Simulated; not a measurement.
# Ag6Ga6, a composed functional: a self-consistent calculation at fixed positions

Program: an electronic-structure code (development build), plane waves with its own PAW datasets. The cell is a known structure type with other elements put in, at an estimated volume. It was generated, and needn't be a real material.

## Input

Lengths are in Å, energies in eV and positions fractional. Keys for the starting density, mixing and convergence are left out.

```yaml
crystal:
  lattice:
    - [0.0, 3.635443, 0.0]
    - [7.759534, -1.817721, 0.0]
    - [-2.325497, 0.0, -9.03045]
  atoms:
    - { symbol: Ag, position: [0.45971, 0.91942, 0.17264] }
    - { symbol: Ag, position: [0.54029, 0.08058, 0.82736] }
    - { symbol: Ag, position: [0.15659, 0.31318, 0.55126] }
    - { symbol: Ag, position: [0.84341, 0.68682, 0.44874] }
    - { symbol: Ga, position: [0.75885, 0.5177, 0.1994] }
    - { symbol: Ga, position: [0.24115, 0.4823, 0.8006] }
    - { symbol: Ga, position: [0.43676, 0.87352, 0.4173] }
    - { symbol: Ga, position: [0.56324, 0.12648, 0.5827] }
    - { symbol: Ag, position: [0.15828, 0.31656, 0.17774] }
    - { symbol: Ag, position: [0.84172, 0.68344, 0.82226] }
    - { symbol: Ga, position: [0.86261, 0.72522, 0.0809] }
    - { symbol: Ga, position: [0.13739, 0.27478, 0.9191] }
kpoints:
  mp_grid: { grid: [5, 3, 2], shift: [0.5, 0.5, 0.0] }
magnetization:
  spin_polarized: false
scf:
  occupations: { method: methfessel_paxton, width: 0.0147 }
  lower_state_search: "off"
hamiltonian:
  pseudopotentials: { kind: paw }
  xc: { exchange: { rpbe: 0.24, rpw86: 0.76 }, correlation: pbesol }
basis:
  ecutwfc: 420
```

## Result

- Free energy: -68689.7754 eV per cell, -5724.1479 eV per atom (its zero depends on the PAW datasets)
- Energy extrapolated to zero smearing: -68689.7753 eV per cell
- Valence electrons: 192
- k-points at the start of the run: 16
- Spin: not polarised

Electrons near each atom are the smooth valence density's integral over a sphere (radii in Å: Ag 1.40, Ga 1.40). The spheres may overlap, only waves up to 11 Å⁻¹ are summed, and the values aren't ionic charges.

| Atom | Electrons |
|---|---|
| Ag 1 | 18.22 |
| Ag 2 | 18.22 |
| Ag 3 | 18.22 |
| Ag 4 | 18.22 |
| Ga 5 | 12.53 |
| Ga 6 | 12.53 |
| Ga 7 | 12.47 |
| Ga 8 | 12.47 |
| Ag 9 | 18.22 |
| Ag 10 | 18.22 |
| Ga 11 | 12.53 |
| Ga 12 | 12.53 |

Long-wave Fourier components of the smooth valence density, as its integral over the cell times exp(-iG·r), in electrons:

| h k l | d, Å | Re | Im |
|---|---|---|---|
| 0 0 1 | 9.030 | 6.31 | 0.00 |
| 0 1 0 | 7.514 | -7.96 | 0.00 |
| 0 1 -1 | 6.649 | -23.2 | 0.00 |
| 0 1 1 | 5.176 | 13.7 | 0.00 |
| 0 0 2 | 4.515 | -6.92 | 0.00 |
| 0 1 -2 | 4.383 | 26.7 | 0.00 |
| 0 2 -1 | 3.824 | -29.9 | 0.00 |
| 0 2 0 | 3.757 | -24.2 | 0.00 |
| 1 0 0 | 3.534 | -0.61 | 0.00 |
| 1 -1 0 | 3.534 | -0.61 | 0.00 |
| 0 1 2 | 3.504 | -12.8 | 0.00 |
| 1 -1 1 | 3.358 | 4.26 | 0.00 |
| 1 0 -1 | 3.358 | 4.26 | 0.00 |
| 0 2 -2 | 3.324 | -59.3 | 0.00 |

This state isn't known to be the ground state.
